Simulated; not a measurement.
# In2Ge4Mn4, PBE: a self-consistent calculation at fixed positions

Program: an electronic-structure code (development build), plane waves with its own PAW datasets. The cell is disordered. It was generated, and needn't be a real material.

## Input

Lengths are in Å, energies in eV and positions fractional. Keys for the starting density, mixing and convergence are left out.

```yaml
crystal:
  lattice:
    - [5.058097, 1.176562, -0.377305]
    - [0.048216, 6.502583, -0.146391]
    - [-0.018476, -0.535896, 5.622595]
  atoms:
    - { symbol: In, position: [0.306447, 0.653629, 0.752052] }
    - { symbol: In, position: [0.315175, 0.025678, 0.138964] }
    - { symbol: Ge, position: [0.574752, 0.852421, 0.515499] }
    - { symbol: Ge, position: [0.44362, 0.251111, 0.56585] }
    - { symbol: Ge, position: [0.826829, 0.801893, 0.90523] }
    - { symbol: Ge, position: [0.81217, 0.066133, 0.305177] }
    - { symbol: Mn, position: [0.848556, 0.194326, 0.886426] }
    - { symbol: Mn, position: [0.935792, 0.428926, 0.548703] }
    - { symbol: Mn, position: [0.638621, 0.562609, 0.150998] }
    - { symbol: Mn, position: [0.126945, 0.67837, 0.279753] }
kpoints:
  mp_grid: { grid: [4, 3, 3], shift: [0.5, 0.0, 0.5] }
magnetization:
  spin_polarized: false
scf:
  occupations: { method: fermi_dirac }
  lower_state_search: "off"
hamiltonian:
  pseudopotentials: { kind: paw }
  xc: pbe
basis:
  ecutwfc: 420
```

## Result

- Free energy: -43961.7849 eV per cell, -4396.1785 eV per atom (its zero depends on the PAW datasets)
- Energy extrapolated to zero smearing: -43961.5090 eV per cell
- Valence electrons: 142
- k-points at the start of the run: 18
- Spin: not polarised

Electrons near each atom are the smooth valence density's integral over a sphere (radii in Å: In 1.40, Ge 1.40, Mn 1.40). The spheres may overlap, only waves up to 11 Å⁻¹ are summed, and the values aren't ionic charges.

| Atom | Electrons |
|---|---|
| In 1 | 11.66 |
| In 2 | 11.59 |
| Ge 3 | 13.20 |
| Ge 4 | 13.02 |
| Ge 5 | 13.13 |
| Ge 6 | 13.11 |
| Mn 7 | 14.27 |
| Mn 8 | 14.24 |
| Mn 9 | 14.32 |
| Mn 10 | 14.30 |

Long-wave Fourier components of the smooth valence density, as its integral over the cell times exp(-iG·r), in electrons:

| h k l | d, Å | Re | Im |
|---|---|---|---|
| 0 1 0 | 6.292 | 1.56 | 10.6 |
| 0 0 1 | 5.595 | -7.71 | -7.19 |
| 1 0 0 | 5.048 | 0.70 | 19.9 |
| 1 1 0 | 4.460 | 2.12 | 3.33 |
| 0 1 -1 | 4.400 | -1.20 | 14.0 |
| 0 1 1 | 3.992 | 14.8 | 2.10 |
| 1 0 -1 | 3.889 | 9.71 | 8.13 |
| 1 1 -1 | 3.738 | 20.9 | -4.59 |
| 1 0 1 | 3.621 | 6.74 | 6.59 |
| 1 -1 0 | 3.564 | -13.5 | 9.18 |
| 1 1 1 | 3.282 | 15.1 | -10.8 |
| 0 2 0 | 3.146 | -9.86 | -16.0 |
| 1 -1 1 | 3.012 | 5.98 | -7.36 |
| 1 -1 -1 | 2.999 | 30.0 | -5.53 |

This state isn't known to be the ground state.
